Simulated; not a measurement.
# Mn2W2O8, PBE: a self-consistent calculation at fixed positions

Program: an electronic-structure code (development build), plane waves with its own PAW datasets. The cell is strained, with displaced atoms. It was generated, and needn't be a real material.

## Input

Lengths are in Å, energies in eV and positions fractional. Keys for the starting density, mixing and convergence are left out.

```yaml
crystal:
  lattice:
    - [4.960381, -0.051821, 0.076735]
    - [-0.061803, 5.749369, -0.009799]
    - [-0.022718, -0.007427, 4.986821]
  atoms:
    - { symbol: Mn, position: [0.491637, 0.672185, 0.248745], spin: 4.5 }
    - { symbol: Mn, position: [0.504202, 0.329225, 0.751924], spin: -4.5 }
    - { symbol: W, position: [0.011533, 0.18607, 0.256647], spin: 1.0 }
    - { symbol: W, position: [0.020727, 0.815466, 0.761503], spin: -1.0 }
    - { symbol: O, position: [0.196683, 0.103721, 0.964192], spin: 0.0 }
    - { symbol: O, position: [0.796274, 0.112597, 0.570376], spin: 0.0 }
    - { symbol: O, position: [0.774542, 0.894366, 0.056316], spin: 0.0 }
    - { symbol: O, position: [0.200357, 0.919473, 0.45163], spin: 0.0 }
    - { symbol: O, position: [0.225869, 0.378251, 0.413332], spin: 0.0 }
    - { symbol: O, position: [0.762855, 0.374048, 0.101881], spin: 0.0 }
    - { symbol: O, position: [0.739747, 0.624047, 0.606756], spin: 0.0 }
    - { symbol: O, position: [0.244443, 0.628171, 0.899912], spin: 0.0 }
kpoints:
  mp_grid: { grid: [4, 3, 4], shift: [0.5, 0.0, 0.5] }
magnetization:
  spin_polarized: true
scf:
  occupations: { method: fermi_dirac, width: 0.0684 }
hamiltonian:
  pseudopotentials: { kind: paw }
  xc: pbe
basis:
  ecutwfc: 420
```

## Result

- Free energy: -33109.3276 eV per cell, -2759.1106 eV per atom (its zero depends on the PAW datasets)
- Energy extrapolated to zero smearing: -33109.3276 eV per cell
- Valence electrons: 106
- k-points at the start of the run: 24
- Spin: collinear
- Total spin moment of the cell: about 0.0 μB

Electrons near each atom are the smooth valence density's integral over a sphere (radii in Å: Mn 1.40, W 1.40, O 0.95). The spheres may overlap, only waves up to 11 Å⁻¹ are summed, and the values aren't ionic charges. The spin moments are the program's own, from other spheres that don't overlap.

| Atom | Electrons | Spin moment, μB |
|---|---|---|
| Mn 1 | 14.00 | 4.02 |
| Mn 2 | 14.03 | -4.04 |
| W 3 | 14.04 | -0.02 |
| W 4 | 13.53 | 0.01 |
| O 5 | 5.87 | -0.01 |
| O 6 | 5.75 | -0.03 |
| O 7 | 5.73 | 0.03 |
| O 8 | 5.81 | 0.01 |
| O 9 | 5.87 | 0.00 |
| O 10 | 5.74 | -0.01 |
| O 11 | 5.69 | 0.00 |
| O 12 | 5.87 | 0.00 |

Long-wave Fourier components of the smooth valence density, as its integral over the cell times exp(-iG·r), in electrons:

| h k l | d, Å | Re | Im |
|---|---|---|---|
| 0 1 0 | 5.748 | -1.40 | -0.77 |
| 0 0 1 | 4.987 | 0.68 | 0.52 |
| 1 0 0 | 4.960 | 2.46 | -1.87 |
| 1 -1 0 | 3.795 | 20.4 | 0.82 |
| 0 1 -1 | 3.772 | 0.42 | 2.18 |
| 0 1 1 | 3.761 | 0.02 | 1.27 |
| 1 1 0 | 3.716 | 22.2 | -2.73 |
| 1 0 1 | 3.536 | -1.22 | -0.10 |
| 1 0 -1 | 3.498 | 0.54 | 1.02 |
| 1 -1 1 | 3.035 | 29.7 | -1.53 |
| 1 -1 -1 | 3.005 | -31.4 | 0.41 |
| 1 1 1 | 2.989 | -29.9 | 3.60 |
| 1 1 -1 | 2.971 | 30.8 | -1.20 |
| 0 2 0 | 2.874 | -15.3 | -0.38 |

This state isn't known to be the ground state.
